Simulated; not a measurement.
# Ba2O6SmSn, PBE +U: a self-consistent calculation at fixed positions

Program: an electronic-structure code (development build), plane waves with its own PAW datasets. The cell is a known structure type with other elements put in, at an estimated volume. It was generated, and needn't be a real material.

## Input

Lengths are in Å, energies in eV and positions fractional. Keys for the starting density, mixing and convergence are left out.

```yaml
crystal:
  lattice:
    - [0.0, 4.278598, 4.278598]
    - [4.278598, 0.0, 4.278598]
    - [4.278598, 4.278598, 0.0]
  atoms:
    - { symbol: Ba, position: [0.25, 0.25, 0.25] }
    - { symbol: Ba, position: [0.75, 0.75, 0.75] }
    - { symbol: O, position: [0.765, 0.235, 0.235] }
    - { symbol: O, position: [0.235, 0.765, 0.235] }
    - { symbol: O, position: [0.235, 0.765, 0.765] }
    - { symbol: O, position: [0.765, 0.235, 0.765] }
    - { symbol: O, position: [0.235, 0.235, 0.765] }
    - { symbol: O, position: [0.765, 0.765, 0.235] }
    - { symbol: Sm, position: [0.5, 0.5, 0.5] }
    - { symbol: Sn, position: [0.0, 0.0, 0.0] }
kpoints:
  mp_grid: { grid: [4, 4, 4], shift: [0.0, 0.0, 0.0] }
magnetization:
  spin_polarized: true
scf:
  occupations: { method: fermi_dirac }
hamiltonian:
  pseudopotentials: { kind: paw }
  xc: pbe
  hubbard:
    projectors: all-electron-ortho-atomic
    sites:
      - { species: Sm, l: f, u_eff: 5.81 }
      - { species: O, l: p, u_eff: 0.0 }
    v: [{ species: [Sm, O], l: [f, p], v: 1.04, r_cut: 2.721 }]
basis:
  ecutwfc: 420
```

## Result

- Free energy: -29580.3659 eV per cell, -2958.0366 eV per atom (its zero depends on the PAW datasets)
- Energy extrapolated to zero smearing: -29580.2691 eV per cell
- Valence electrons: 86
- k-points at the start of the run: 36 (the crystal's symmetry wasn't imposed)
- Spin: collinear
- Total spin moment of the cell: about 4.3 μB

Electrons near each atom are the smooth valence density's integral over a sphere (radii in Å: Ba 1.40, O 0.95, Sm 1.40, Sn 1.40). The spheres may overlap, only waves up to 11 Å⁻¹ are summed, and the values aren't ionic charges. The spin moments are the program's own, from other spheres that don't overlap.

| Atom | Electrons | Spin moment, μB |
|---|---|---|
| Ba 1 | 7.34 | 0.00 |
| Ba 2 | 7.34 | 0.00 |
| O 3 | 5.67 | -0.12 |
| O 4 | 5.67 | -0.11 |
| O 5 | 5.67 | -0.12 |
| O 6 | 5.67 | -0.11 |
| O 7 | 5.67 | -0.11 |
| O 8 | 5.67 | -0.11 |
| Sm 9 | 13.89 | 4.83 |
| Sn 10 | 13.10 | 0.00 |

Long-wave Fourier components of the smooth valence density, as its integral over the cell times exp(-iG·r), in electrons:

| h k l | d, Å | Re | Im |
|---|---|---|---|
| 0 0 1 | 4.941 | 1.82 | 0.00 |
| 0 1 0 | 4.941 | 1.82 | 0.00 |
| 1 0 0 | 4.941 | 1.82 | 0.00 |
| 1 1 1 | 4.941 | 1.82 | 0.00 |
| 0 1 1 | 4.279 | 21.2 | 0.00 |
| 1 0 1 | 4.279 | 21.2 | 0.00 |
| 1 1 0 | 4.279 | 21.2 | 0.00 |
| 0 1 -1 | 3.025 | 15.0 | 0.00 |
| 1 0 -1 | 3.025 | 15.0 | 0.00 |
| 1 1 2 | 3.025 | 15.0 | 0.00 |
| 1 2 1 | 3.025 | 15.0 | 0.00 |
| 1 -1 0 | 3.025 | 15.0 | 0.00 |
| 2 1 1 | 3.025 | 15.0 | 0.00 |
| 0 1 2 | 2.580 | -1.02 | 0.00 |

This state isn't known to be the ground state. An open f shell has many self-consistent states, and a run often ends in a higher one.
